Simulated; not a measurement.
# Bi4Pt6S4, revPBE: a self-consistent calculation at fixed positions

Program: an electronic-structure code (development build), plane waves with its own PAW datasets. The cell is strained, with displaced atoms. It was generated, and needn't be a real material.

## Input

Lengths are in Å, energies in eV and positions fractional. Keys for the starting density, mixing and convergence are left out.

```yaml
crystal:
  lattice:
    - [-4.171422, 4.208642, 4.236647]
    - [4.202287, -4.204868, 4.263739]
    - [4.206396, 4.239843, -4.232874]
  atoms:
    - { symbol: Bi, position: [0.50808, 0.020652, 0.512798] }
    - { symbol: Bi, position: [0.975126, 0.969915, 0.004085] }
    - { symbol: Bi, position: [0.000545, 0.492326, 0.495181] }
    - { symbol: Bi, position: [0.495831, 0.510288, 0.004024] }
    - { symbol: Pt, position: [0.254722, 0.548741, 0.342279] }
    - { symbol: Pt, position: [0.735474, 0.933073, 0.23744] }
    - { symbol: Pt, position: [0.296819, 0.2316, 0.499302] }
    - { symbol: Pt, position: [0.20386, 0.747418, 0.973859] }
    - { symbol: Pt, position: [0.534911, 0.275452, 0.243211] }
    - { symbol: Pt, position: [0.978663, 0.224039, 0.791703] }
    - { symbol: S, position: [0.948024, 0.475564, 0.948197] }
    - { symbol: S, position: [0.999843, 0.989657, 0.544761] }
    - { symbol: S, position: [0.527021, 0.541418, 0.55531] }
    - { symbol: S, position: [0.468006, 0.991452, 0.914238] }
kpoints:
  mp_grid: { grid: [3, 3, 3], shift: [0.5, 0.0, 0.5] }
magnetization:
  spin_polarized: false
scf:
  occupations: { method: fermi_dirac }
  lower_state_search: "off"
hamiltonian:
  pseudopotentials: { kind: paw }
  xc: revpbe
basis:
  ecutwfc: 420
```

## Result

- Free energy: -128445.0858 eV per cell, -9174.6490 eV per atom (its zero depends on the PAW datasets)
- Energy extrapolated to zero smearing: -128445.0136 eV per cell
- Valence electrons: 192
- k-points at the start of the run: 14
- Spin: not polarised

Electrons near each atom are the smooth valence density's integral over a sphere (radii in Å: Bi 1.40, Pt 1.40, S 1.32). The spheres may overlap, only waves up to 11 Å⁻¹ are summed, and the values aren't ionic charges.

| Atom | Electrons |
|---|---|
| Bi 1 | 12.86 |
| Bi 2 | 12.78 |
| Bi 3 | 12.86 |
| Bi 4 | 12.80 |
| Pt 5 | 17.28 |
| Pt 6 | 17.13 |
| Pt 7 | 17.29 |
| Pt 8 | 17.23 |
| Pt 9 | 17.01 |
| Pt 10 | 17.77 |
| S 11 | 6.31 |
| S 12 | 5.80 |
| S 13 | 5.92 |
| S 14 | 5.34 |

Long-wave Fourier components of the smooth valence density, as its integral over the cell times exp(-iG·r), in electrons:

| h k l | d, Å | Re | Im |
|---|---|---|---|
| 0 1 0 | 6.000 | 0.92 | -17.7 |
| 1 0 0 | 5.995 | -1.97 | -21.0 |
| 0 1 -1 | 5.990 | 0.14 | 22.4 |
| 0 0 1 | 5.984 | -3.24 | -19.8 |
| 1 0 -1 | 5.956 | 6.39 | -18.6 |
| 1 -1 0 | 5.935 | -0.36 | 18.3 |
| 1 1 -1 | 4.250 | 2.91 | -9.11 |
| 1 -1 1 | 4.224 | 2.23 | -5.98 |
| 1 -1 -1 | 4.204 | 5.90 | 2.44 |
| 1 1 0 | 3.475 | 5.58 | 28.3 |
| 1 0 1 | 3.465 | 14.5 | 32.8 |
| 0 2 -1 | 3.463 | -20.0 | 25.5 |
| 0 1 1 | 3.460 | 11.1 | 25.3 |
| 1 1 -2 | 3.456 | -1.38 | -10.8 |

This state isn't known to be the ground state.
